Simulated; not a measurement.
# SnAsLi, r2SCAN: a self-consistent calculation at fixed positions

Program: an electronic-structure code (development build), plane waves with its own PAW datasets. The cell is a known structure type with other elements put in, at an estimated volume, with no exact symmetry. It was generated, and needn't be a real material.

## Input

Lengths are in Å, energies in eV and positions fractional. Keys for the starting density, mixing and convergence are left out.

```yaml
crystal:
  lattice:
    - [0.00655712, 3.0917548, 3.14373027]
    - [3.11957906, 0.01208895, 3.13819844]
    - [3.11984206, 3.08648695, 0.01182595]
  atoms:
    - { symbol: Sn, position: [0.935418, 0.957896, 0.078744] }
    - { symbol: As, position: [0.784383, 0.764271, 0.736706] }
    - { symbol: Li, position: [0.423871, 0.432699, 0.619242] }
kpoints:
  mp_grid: { grid: [5, 5, 5], shift: [0.0, 0.0, 0.5] }
magnetization:
  spin_polarized: false
scf:
  occupations: { method: fermi_dirac, width: 0.131 }
  lower_state_search: "off"
hamiltonian:
  pseudopotentials: { kind: paw }
  xc: r2scan
basis:
  ecutwfc: 500
```

## Result

- Free energy: -11107.7745 eV per cell, -3702.5915 eV per atom (its zero depends on the PAW datasets)
- Energy extrapolated to zero smearing: -11107.7547 eV per cell
- Valence electrons: 32
- k-points at the start of the run: 63
- Spin: not polarised

Electrons near each atom are the smooth valence density's integral over a sphere (radii in Å: Sn 1.40, As 1.40, Li 1.40). The spheres may overlap, only waves up to 11 Å⁻¹ are summed, and the values aren't ionic charges.

| Atom | Electrons |
|---|---|
| Sn 1 | 12.42 |
| As 2 | 14.39 |
| Li 3 | 2.91 |

Long-wave Fourier components of the smooth valence density, as its integral over the cell times exp(-iG·r), in electrons:

| h k l | d, Å | Re | Im |
|---|---|---|---|
| 1 1 1 | 3.604 | 4.72 | -9.68 |
| 1 0 0 | 3.594 | 9.23 | 13.7 |
| 0 0 1 | 3.586 | 5.77 | 8.16 |
| 0 1 0 | 3.586 | 8.20 | 12.8 |
| 1 1 0 | 3.135 | -2.12 | 9.87 |
| 0 1 1 | 3.116 | -0.41 | -2.47 |
| 1 0 1 | 3.083 | -0.12 | 0.12 |
| 1 2 1 | 2.212 | 14.2 | 0.96 |
| 1 0 -1 | 2.208 | 11.7 | 3.79 |
| 2 1 1 | 2.204 | 13.3 | 0.84 |
| 1 1 2 | 2.194 | 14.6 | -3.81 |
| 0 1 -1 | 2.192 | 12.6 | 4.12 |
| 1 -1 0 | 2.189 | 15.0 | -0.06 |
| 2 2 1 | 1.891 | 5.94 | 8.13 |

This state isn't known to be the ground state.
